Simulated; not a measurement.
# Sr2NBr, a composed functional: a self-consistent calculation at fixed positions

Program: an electronic-structure code (development build), plane waves with its own PAW datasets. The cell is disordered. It was generated, and needn't be a real material.

## Input

Lengths are in Å, energies in eV and positions fractional. Keys for the starting density, mixing and convergence are left out.

```yaml
crystal:
  lattice:
    - [4.669316, 0.340094, -0.114278]
    - [0.567431, 5.017848, 0.190147]
    - [-0.110536, -0.433468, 4.226326]
  atoms:
    - { symbol: Sr, position: [0.776113, 0.190591, 0.537135] }
    - { symbol: Sr, position: [0.61839, 0.700542, 0.05978] }
    - { symbol: "N", position: [0.080659, 0.889546, 0.945165] }
    - { symbol: Br, position: [0.199909, 0.554465, 0.569758] }
kpoints:
  mp_grid: { grid: [4, 4, 4], shift: [0.0, 0.0, 0.0] }
magnetization:
  spin_polarized: false
scf:
  occupations: { method: gaussian, width: 0.031 }
  lower_state_search: "off"
hamiltonian:
  pseudopotentials: { kind: paw }
  xc:
    exchange: { pbe: { weight: 1.0, kappa: 0.884, mu: 0.1474 } }
    correlation: lda
basis:
  ecutwfc: 420
```

## Result

- Free energy: -10257.1794 eV per cell, -2564.2949 eV per atom (its zero depends on the PAW datasets)
- Energy extrapolated to zero smearing: -10257.1788 eV per cell
- Valence electrons: 32
- k-points at the start of the run: 36
- Spin: not polarised

Electrons near each atom are the smooth valence density's integral over a sphere (radii in Å: Sr 1.40, N 1.02, Br 1.40). The spheres may overlap, only waves up to 11 Å⁻¹ are summed, and the values aren't ionic charges.

| Atom | Electrons |
|---|---|
| Sr 1 | 8.16 |
| Sr 2 | 8.18 |
| N 3 | 4.60 |
| Br 4 | 6.24 |

Long-wave Fourier components of the smooth valence density, as the integral over the cell of the density times exp(-iG·r), in electrons:

| h k l | d, Å | Re | Im |
|---|---|---|---|
| 0 1 0 | 4.960 | -0.79 | 4.68 |
| 1 0 0 | 4.599 | 1.60 | 4.42 |
| 0 0 1 | 4.236 | -0.12 | 2.45 |
| 1 1 0 | 3.723 | 7.42 | 0.69 |
| 0 1 -1 | 3.316 | 0.75 | 9.92 |
| 1 0 -1 | 3.190 | -3.97 | -3.55 |
| 0 1 1 | 3.134 | 3.91 | 10.8 |
| 1 -1 0 | 3.105 | -0.30 | 3.97 |
| 1 0 1 | 3.046 | -0.08 | 2.29 |
| 1 1 -1 | 2.915 | 0.01 | -9.43 |
| 1 1 1 | 2.691 | -5.25 | -3.18 |
| 1 -1 1 | 2.510 | 8.51 | -5.90 |
| 1 -1 -1 | 2.499 | 7.53 | -2.10 |
| 0 2 0 | 2.480 | -3.58 | -2.89 |

This state isn't known to be the ground state.
